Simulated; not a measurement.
# Al4Pd2, r2SCAN: a self-consistent calculation at fixed positions

Program: an electronic-structure code (development build), plane waves with its own PAW datasets. The cell is a known structure type with other elements put in, then strained and with its atoms displaced. It was generated, and needn't be a real material.

## Input

Lengths are in Å, energies in eV and positions fractional. Keys for the starting density, mixing and convergence are left out.

```yaml
crystal:
  lattice:
    - [-2.878649, 2.888425, 2.44226]
    - [2.898278, -2.861169, 2.433304]
    - [2.887727, 2.870247, -2.410256]
  atoms:
    - { symbol: Al, position: [0.67895, 0.115823, 0.839028] }
    - { symbol: Al, position: [0.168583, 0.322369, 0.510453] }
    - { symbol: Al, position: [0.337483, 0.838688, 0.177685] }
    - { symbol: Al, position: [0.842576, 0.638887, 0.512334] }
    - { symbol: Pd, position: [0.284376, 0.258489, 0.001871] }
    - { symbol: Pd, position: [0.730929, 0.763969, 0.99707] }
kpoints:
  mp_grid: { grid: [5, 5, 5], shift: [0.5, 0.5, 0.5] }
magnetization:
  spin_polarized: false
scf:
  occupations: { method: fermi_dirac }
  lower_state_search: "off"
hamiltonian:
  pseudopotentials: { kind: paw }
  xc: r2scan
basis:
  ecutwfc: 500
```

## Result

- Free energy: -16133.9539 eV per cell, -2688.9923 eV per atom (its zero depends on the PAW datasets)
- Energy extrapolated to zero smearing: -16133.9222 eV per cell
- Valence electrons: 48
- k-points at the start of the run: 63
- Spin: not polarised

Electrons near each atom are the smooth valence density's integral over a sphere (radii in Å: Al 1.40, Pd 1.40). The spheres may overlap, only waves up to 11 Å⁻¹ are summed, and the values aren't ionic charges.

| Atom | Electrons |
|---|---|
| Al 1 | 2.89 |
| Al 2 | 2.59 |
| Al 3 | 2.52 |
| Al 4 | 2.45 |
| Pd 5 | 18.16 |
| Pd 6 | 18.27 |

Long-wave Fourier components of the smooth valence density, as its integral over the cell times exp(-iG·r), in electrons:

| h k l | d, Å | Re | Im |
|---|---|---|---|
| 0 0 1 | 4.088 | 26.9 | 0.23 |
| 1 -1 0 | 4.075 | 26.3 | 0.97 |
| 0 1 0 | 3.743 | 0.70 | 0.02 |
| 1 0 0 | 3.741 | -4.45 | 0.23 |
| 1 0 -1 | 3.714 | -4.07 | 0.18 |
| 0 1 -1 | 3.700 | 1.32 | 0.01 |
| 1 -1 -1 | 2.893 | 21.7 | 0.52 |
| 1 -1 1 | 2.879 | 21.2 | 0.86 |
| 1 1 -1 | 2.438 | -18.6 | 2.42 |
| 0 1 1 | 2.298 | 0.09 | 0.02 |
| 1 0 1 | 2.294 | -3.24 | 0.16 |
| 1 -2 0 | 2.284 | 3.66 | 0.35 |
| 2 -1 0 | 2.283 | -6.23 | 0.16 |
| 2 -1 -1 | 2.280 | -5.80 | 0.16 |

This state isn't known to be the ground state.
